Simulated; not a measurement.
# O6H6Gd2, r2SCAN: a self-consistent calculation at fixed positions

Program: an electronic-structure code (development build), plane waves with its own PAW datasets. The cell is strained, with displaced atoms. It was generated, and needn't be a real material.

## Input

Lengths are in Å, energies in eV and positions fractional. Keys for the starting density, mixing and convergence are left out.

```yaml
crystal:
  lattice:
    - [3.105373, 5.397406, 0.021688]
    - [-3.170167, 5.434814, 0.021799]
    - [-6.4e-05, 0.014404, 3.589529]
  atoms:
    - { symbol: O, position: [0.399162, 0.908243, 0.261888] }
    - { symbol: O, position: [0.09793, 0.293745, 0.743683] }
    - { symbol: O, position: [0.700669, 0.395743, 0.243837] }
    - { symbol: O, position: [0.60688, 0.080394, 0.724682] }
    - { symbol: O, position: [0.916806, 0.693871, 0.248208] }
    - { symbol: O, position: [0.328098, 0.603978, 0.734595] }
    - { symbol: H, position: [0.259631, 0.87469, 0.240012] }
    - { symbol: H, position: [0.118099, 0.143283, 0.754816] }
    - { symbol: H, position: [0.875811, 0.265053, 0.271436] }
    - { symbol: H, position: [0.755541, 0.104744, 0.747484] }
    - { symbol: H, position: [0.865433, 0.874595, 0.261629] }
    - { symbol: H, position: [0.12877, 0.743351, 0.740494] }
    - { symbol: Gd, position: [0.331707, 0.334271, 0.25393] }
    - { symbol: Gd, position: [0.668267, 0.667177, 0.76452] }
kpoints:
  mp_grid: { grid: [4, 4, 5], shift: [0.0, 0.5, 0.5] }
magnetization:
  spin_polarized: false
scf:
  occupations: { method: fermi_dirac, width: 0.0639 }
hamiltonian:
  pseudopotentials: { kind: paw }
  xc: r2scan
basis:
  ecutwfc: 500
```

## Result

- Free energy: -22194.2159 eV per cell, -1585.3011 eV per atom (its zero depends on the PAW datasets)
- Energy extrapolated to zero smearing: -22194.1318 eV per cell
- Valence electrons: 78
- k-points at the start of the run: 40
- Spin: not polarised

Electrons near each atom are the smooth valence density's integral over a sphere (radii in Å: O 0.95, H 0.66, Gd 1.40). The spheres may overlap, only waves up to 11 Å⁻¹ are summed, and the values aren't ionic charges.

| Atom | Electrons |
|---|---|
| O 1 | 5.87 |
| O 2 | 5.98 |
| O 3 | 5.86 |
| O 4 | 5.84 |
| O 5 | 5.84 |
| O 6 | 5.77 |
| H 7 | 1.00 |
| H 8 | 1.29 |
| H 9 | 1.00 |
| H 10 | 0.95 |
| H 11 | 0.94 |
| H 12 | 0.77 |
| Gd 13 | 15.71 |
| Gd 14 | 15.75 |

Long-wave Fourier components of the smooth valence density, as its integral over the cell times exp(-iG·r), in electrons:

| h k l | d, Å | Re | Im |
|---|---|---|---|
| 0 1 0 | 5.458 | -15.5 | 0.27 |
| 1 1 0 | 5.416 | -16.2 | -0.88 |
| 1 0 0 | 5.402 | -16.2 | 0.17 |
| 0 0 1 | 3.589 | -0.92 | -0.12 |
| 1 2 0 | 3.146 | 9.84 | 0.80 |
| 1 -1 0 | 3.138 | 11.8 | 0.78 |
| 2 1 0 | 3.113 | 10.2 | 0.14 |
| 0 1 1 | 3.005 | -10.8 | 1.65 |
| 1 1 1 | 3.003 | 10.2 | -1.42 |
| 1 0 1 | 2.995 | -9.52 | 0.67 |
| 0 1 -1 | 2.994 | 8.77 | 0.44 |
| 1 0 -1 | 2.984 | 10.4 | 2.05 |
| 1 1 -1 | 2.981 | -10.5 | -1.65 |
| 0 2 0 | 2.729 | -11.4 | -0.04 |

This state isn't known to be the ground state.
